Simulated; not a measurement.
# V2Rh4Sn2, PBE with spin-orbit coupling: a self-consistent calculation at fixed positions

Program: an electronic-structure code (development build), plane waves with its own PAW datasets. The cell is strained, with displaced atoms. It was generated, and needn't be a real material.

## Input

Lengths are in Å, energies in eV and positions fractional. Keys for the starting density, mixing and convergence are left out.

```yaml
crystal:
  lattice:
    - [-3.117059, 0.025082, 3.06987]
    - [3.095719, -0.009298, 3.048529]
    - [-0.03438, 6.231396, 0.015783]
  atoms:
    - { symbol: V, position: [0.039829, 0.053503, 0.522819], spin: 2, spin_axis: [-0.71247, 0.00573, 0.70168] }
    - { symbol: V, position: [0.44871, 0.482133, 0.037042], spin: 2, spin_axis: [-0.71247, 0.00573, 0.70168] }
    - { symbol: Rh, position: [0.953229, 0.530096, 0.291128], spin: 1, spin_axis: [-0.71247, 0.00573, 0.70168] }
    - { symbol: Rh, position: [0.543612, 0.976017, 0.725207], spin: 1, spin_axis: [-0.71247, 0.00573, 0.70168] }
    - { symbol: Rh, position: [0.049006, 0.480485, 0.79257], spin: 1, spin_axis: [-0.71247, 0.00573, 0.70168] }
    - { symbol: Rh, position: [0.548748, 0.054995, 0.268525], spin: 1, spin_axis: [-0.71247, 0.00573, 0.70168] }
    - { symbol: Sn, position: [0.016449, 0.00593, 0.002365] }
    - { symbol: Sn, position: [0.483503, 0.532604, 0.50106] }
kpoints:
  mp_grid: { grid: [4, 4, 3], shift: [0.5, 0.0, 0.0] }
magnetization:
  noncollinear: true
  spin_orbit: true
scf:
  occupations: { method: fermi_dirac }
hamiltonian:
  pseudopotentials: { kind: paw_fr }
  xc: pbe
basis:
  ecutwfc: 420
```

## Result

The moments were held by a constraint that the input above leaves out: spin_locking {"lock_directions": true}.

- Free energy: -43497.2566 eV per cell, -5437.1571 eV per atom (its zero depends on the PAW datasets)
- Energy extrapolated to zero smearing: -43497.1165 eV per cell
- Valence electrons: 122
- k-points at the start of the run: 48
- Spin: spinor wavefunctions
- Total spin moment of the cell: about (-0.8, 0.0, 0.8) μB

Electrons near each atom are the smooth valence density's integral over a sphere (radii in Å: V 1.40, Rh 1.40, Sn 1.40). The spheres may overlap, only waves up to 11 Å⁻¹ are summed, and the values aren't ionic charges. The spin moments are the program's own, under a smooth weight round each atom that overlaps its neighbours', so an atom can show some of a neighbour's spin and they needn't add up to the total.

| Atom | Electrons | Spin moment (x, y, z), μB |
|---|---|---|
| V 1 | 12.41 | 0.00, 0.00, 0.00 |
| V 2 | 12.40 | -0.60, 0.01, 0.59 |
| Rh 3 | 16.60 | -0.03, 0.00, 0.03 |
| Rh 4 | 16.55 | -0.02, 0.00, 0.02 |
| Rh 5 | 16.63 | -0.01, 0.00, 0.01 |
| Rh 6 | 16.61 | -0.01, 0.00, 0.01 |
| Sn 7 | 12.65 | 0.00, 0.00, 0.00 |
| Sn 8 | 12.89 | 0.00, 0.00, 0.00 |

Long-wave Fourier components of the smooth valence density, as its integral over the cell times exp(-iG·r), in electrons:

| h k l | d, Å | Re | Im |
|---|---|---|---|
| 0 0 1 | 6.231 | -4.19 | -1.24 |
| 1 0 0 | 4.374 | 0.12 | -0.42 |
| 0 1 0 | 4.344 | -0.92 | -4.48 |
| 1 0 1 | 3.599 | 11.4 | -0.45 |
| 0 1 -1 | 3.571 | -0.52 | -4.66 |
| 1 0 -1 | 3.561 | -2.76 | -6.42 |
| 0 1 1 | 3.557 | -4.72 | 2.63 |
| 0 0 2 | 3.115 | -7.76 | 3.64 |
| 1 -1 0 | 3.106 | -7.66 | 8.19 |
| 1 1 0 | 3.059 | -9.97 | 5.73 |
| 1 -1 1 | 2.792 | -10.4 | -0.16 |
| 1 -1 -1 | 2.768 | 15.3 | -0.19 |
| 1 1 1 | 2.752 | 6.21 | 4.51 |
| 1 1 -1 | 2.741 | -0.59 | 9.58 |
